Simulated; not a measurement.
# Ni2Si2, LDA: a self-consistent calculation at fixed positions

Program: an electronic-structure code (development build), plane waves with its own PAW datasets. The cell is a known structure type with other elements put in, then strained and with its atoms displaced. It was generated, and needn't be a real material.

## Input

Lengths are in Å, energies in eV and positions fractional. Keys for the starting density, mixing and convergence are left out.

```yaml
crystal:
  lattice:
    - [1.698106, 2.939734, 0.007495]
    - [-1.703791, 2.943016, 0.001482]
    - [0.008214, 0.00708, 4.639916]
  atoms:
    - { symbol: Ni, position: [0.036626, 0.92922, 0.005797] }
    - { symbol: Ni, position: [0.995244, 0.991264, 0.455073] }
    - { symbol: Si, position: [0.368443, 0.259273, 0.268835] }
    - { symbol: Si, position: [0.603854, 0.691449, 0.748533] }
kpoints:
  mp_grid: { grid: [6, 6, 4], shift: [0.0, 0.0, 0.0] }
magnetization:
  spin_polarized: false
scf:
  occupations: { method: gaussian, width: 0.0151 }
  lower_state_search: "off"
hamiltonian:
  pseudopotentials: { kind: paw }
  xc: lda
basis:
  ecutwfc: 420
```

## Result

- Free energy: -12764.8424 eV per cell, -3191.2106 eV per atom (its zero depends on the PAW datasets)
- Energy extrapolated to zero smearing: -12764.8423 eV per cell
- Valence electrons: 44
- k-points at the start of the run: 76
- Spin: not polarised

Electrons near each atom are the smooth valence density's integral over a sphere (radii in Å: Ni 1.38, Si 1.40). The spheres may overlap, only waves up to 11 Å⁻¹ are summed, and the values aren't ionic charges.

| Atom | Electrons |
|---|---|
| Ni 1 | 18.65 |
| Ni 2 | 18.84 |
| Si 3 | 4.28 |
| Si 4 | 3.87 |

Long-wave Fourier components of the smooth valence density, as its integral over the cell times exp(-iG·r), in electrons:

| h k l | d, Å | Re | Im |
|---|---|---|---|
| 0 0 1 | 4.640 | 0.32 | -5.02 |
| 0 1 0 | 2.947 | 25.3 | 6.49 |
| 1 0 0 | 2.942 | 25.1 | -2.87 |
| 1 1 0 | 2.941 | 25.7 | 3.77 |
| 1 0 1 | 2.490 | -0.43 | -7.07 |
| 0 1 -1 | 2.490 | -0.06 | 8.74 |
| 1 1 1 | 2.488 | 1.53 | -2.07 |
| 0 1 1 | 2.486 | -1.36 | 0.76 |
| 1 1 -1 | 2.481 | -0.93 | 5.19 |
| 1 0 -1 | 2.480 | 0.82 | 0.79 |
| 0 0 2 | 2.320 | 20.9 | 5.57 |
| 1 0 2 | 1.826 | 16.9 | 2.49 |
| 0 1 -2 | 1.824 | 16.7 | 0.03 |
| 1 1 2 | 1.824 | 17.0 | 7.12 |

This state isn't known to be the ground state.
